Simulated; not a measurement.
# Pd2H6Eu2, PBE: a self-consistent calculation at fixed positions

Program: an electronic-structure code (development build), plane waves with its own PAW datasets. The cell is strained, with displaced atoms. It was generated, and needn't be a real material.

## Input

Lengths are in Å, energies in eV and positions fractional. Keys for the starting density, mixing and convergence are left out.

```yaml
crystal:
  lattice:
    - [7.528821, -0.032642, -0.007003]
    - [-0.016321, 3.723617, -0.002331]
    - [-0.003502, -0.002331, 3.721482]
  atoms:
    - { symbol: Pd, position: [0.998596, 0.988813, 0.989009] }
    - { symbol: Pd, position: [0.500579, 0.002124, 0.004342] }
    - { symbol: H, position: [0.25589, 0.98195, 0.99288] }
    - { symbol: H, position: [0.750242, 0.98327, 0.01239] }
    - { symbol: H, position: [0.000908, 0.502621, 0.00158] }
    - { symbol: H, position: [0.496667, 0.509788, 0.003798] }
    - { symbol: H, position: [0.002674, 0.018311, 0.485025] }
    - { symbol: H, position: [0.499018, 0.017634, 0.511318] }
    - { symbol: Eu, position: [0.249245, 0.501685, 0.499447] }
    - { symbol: Eu, position: [0.756781, 0.474148, 0.511603] }
kpoints:
  mp_grid: { grid: [3, 5, 5], shift: [0.0, 0.0, 0.5] }
magnetization:
  spin_polarized: false
scf:
  occupations: { method: fermi_dirac }
  lower_state_search: "off"
hamiltonian:
  pseudopotentials: { kind: paw }
  xc: pbe
basis:
  ecutwfc: 420
```

## Result

- Free energy: -31565.6723 eV per cell, -3156.5672 eV per atom (its zero depends on the PAW datasets)
- Energy extrapolated to zero smearing: -31564.8704 eV per cell
- Valence electrons: 76
- k-points at the start of the run: 38
- Spin: not polarised

Electrons near each atom are the smooth valence density's integral over a sphere (radii in Å: Pd 1.40, H 0.66, Eu 1.40). The spheres may overlap, only waves up to 11 Å⁻¹ are summed, and the values aren't ionic charges.

| Atom | Electrons |
|---|---|
| Pd 1 | 17.60 |
| Pd 2 | 17.60 |
| H 3 | 0.65 |
| H 4 | 0.65 |
| H 5 | 0.66 |
| H 6 | 0.66 |
| H 7 | 0.66 |
| H 8 | 0.66 |
| Eu 9 | 14.77 |
| Eu 10 | 14.78 |

Long-wave Fourier components of the smooth valence density, as its integral over the cell times exp(-iG·r), in electrons:

| h k l | d, Å | Re | Im |
|---|---|---|---|
| 1 0 0 | 7.529 | 0.69 | 0.15 |
| 2 0 0 | 3.764 | 5.74 | 1.09 |
| 0 1 0 | 3.724 | 5.78 | -0.91 |
| 0 0 1 | 3.721 | 5.68 | 1.29 |
| 1 -1 0 | 3.349 | -2.39 | -0.64 |
| 1 0 -1 | 3.339 | 0.17 | -0.95 |
| 1 0 1 | 3.334 | -1.27 | 1.33 |
| 1 1 0 | 3.326 | 1.27 | 1.26 |
| 2 -1 0 | 2.659 | 36.6 | -2.18 |
| 2 0 -1 | 2.649 | 36.7 | -0.29 |
| 2 0 1 | 2.644 | 36.5 | -0.62 |
| 2 1 0 | 2.636 | 36.5 | 1.14 |
| 0 1 -1 | 2.634 | 36.3 | 2.36 |
| 0 1 1 | 2.631 | 36.4 | 2.04 |

This state isn't known to be the ground state.
